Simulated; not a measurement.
# Pt3Y3Sn3, PBE: a self-consistent calculation at fixed positions

Program: an electronic-structure code (development build), plane waves with its own PAW datasets. The cell is a known structure type with other elements put in, at an estimated volume. It was generated, and needn't be a real material.

## Input

Lengths are in Å, energies in eV and positions fractional. Keys for the starting density, mixing and convergence are left out.

```yaml
crystal:
  lattice:
    - [3.765519, 6.52207, 0.0]
    - [-3.765519, 6.52207, 0.0]
    - [0.0, 0.0, 3.82574]
  atoms:
    - { symbol: Pt, position: [0.3333, 0.3334, 0.0] }
    - { symbol: Pt, position: [0.6667, 0.6666, 0.0] }
    - { symbol: "Y", position: [0.585, 0.415, 0.5] }
    - { symbol: "Y", position: [0.415, 0.0, 0.5] }
    - { symbol: "Y", position: [0.0, 0.585, 0.5] }
    - { symbol: Pt, position: [0.0, 0.0, 0.5] }
    - { symbol: Sn, position: [0.245, 0.755, 0.0] }
    - { symbol: Sn, position: [0.755, 0.0, 0.0] }
    - { symbol: Sn, position: [0.0, 0.245, 0.0] }
kpoints:
  mp_grid: { grid: [3, 3, 5], shift: [0.0, 0.0, 0.0] }
magnetization:
  spin_polarized: false
scf:
  occupations: { method: fermi_dirac, width: 0.1488 }
  lower_state_search: "off"
hamiltonian:
  pseudopotentials: { kind: paw }
  xc: pbe
basis:
  ecutwfc: 420
```

## Result

- Free energy: -67197.0671 eV per cell, -7466.3408 eV per atom (its zero depends on the PAW datasets)
- Energy extrapolated to zero smearing: -67196.9670 eV per cell
- Valence electrons: 129
- k-points at the start of the run: 12
- Spin: not polarised

Electrons near each atom are the smooth valence density's integral over a sphere (radii in Å: Pt 1.40, Y 1.40, Sn 1.40). The spheres may overlap, only waves up to 11 Å⁻¹ are summed, and the values aren't ionic charges.

| Atom | Electrons |
|---|---|
| Pt 1 | 17.06 |
| Pt 2 | 17.06 |
| Y 3 | 8.93 |
| Y 4 | 8.93 |
| Y 5 | 8.93 |
| Pt 6 | 17.31 |
| Sn 7 | 12.46 |
| Sn 8 | 12.46 |
| Sn 9 | 12.46 |

Long-wave Fourier components of the smooth valence density, as its integral over the cell times exp(-iG·r), in electrons:

| h k l | d, Å | Re | Im |
|---|---|---|---|
| 0 1 0 | 6.522 | 6.35 | 0.00 |
| 1 1 0 | 6.522 | 6.37 | 0.00 |
| 1 0 0 | 6.522 | 6.37 | 0.00 |
| 0 0 1 | 3.826 | 22.4 | 0.00 |
| 1 2 0 | 3.765 | 21.8 | 6.20 |
| 1 -1 0 | 3.765 | 21.8 | 6.20 |
| 2 1 0 | 3.765 | 21.8 | -6.20 |
| 0 1 1 | 3.300 | -10.1 | 0.00 |
| 0 1 -1 | 3.300 | -10.1 | 0.00 |
| 1 0 1 | 3.300 | -10.1 | 0.00 |
| 1 0 -1 | 3.300 | -10.1 | 0.00 |
| 1 1 1 | 3.300 | -10.1 | 0.00 |
| 1 1 -1 | 3.300 | -10.1 | 0.00 |
| 0 2 0 | 3.261 | 2.52 | 0.00 |

This state isn't known to be the ground state.
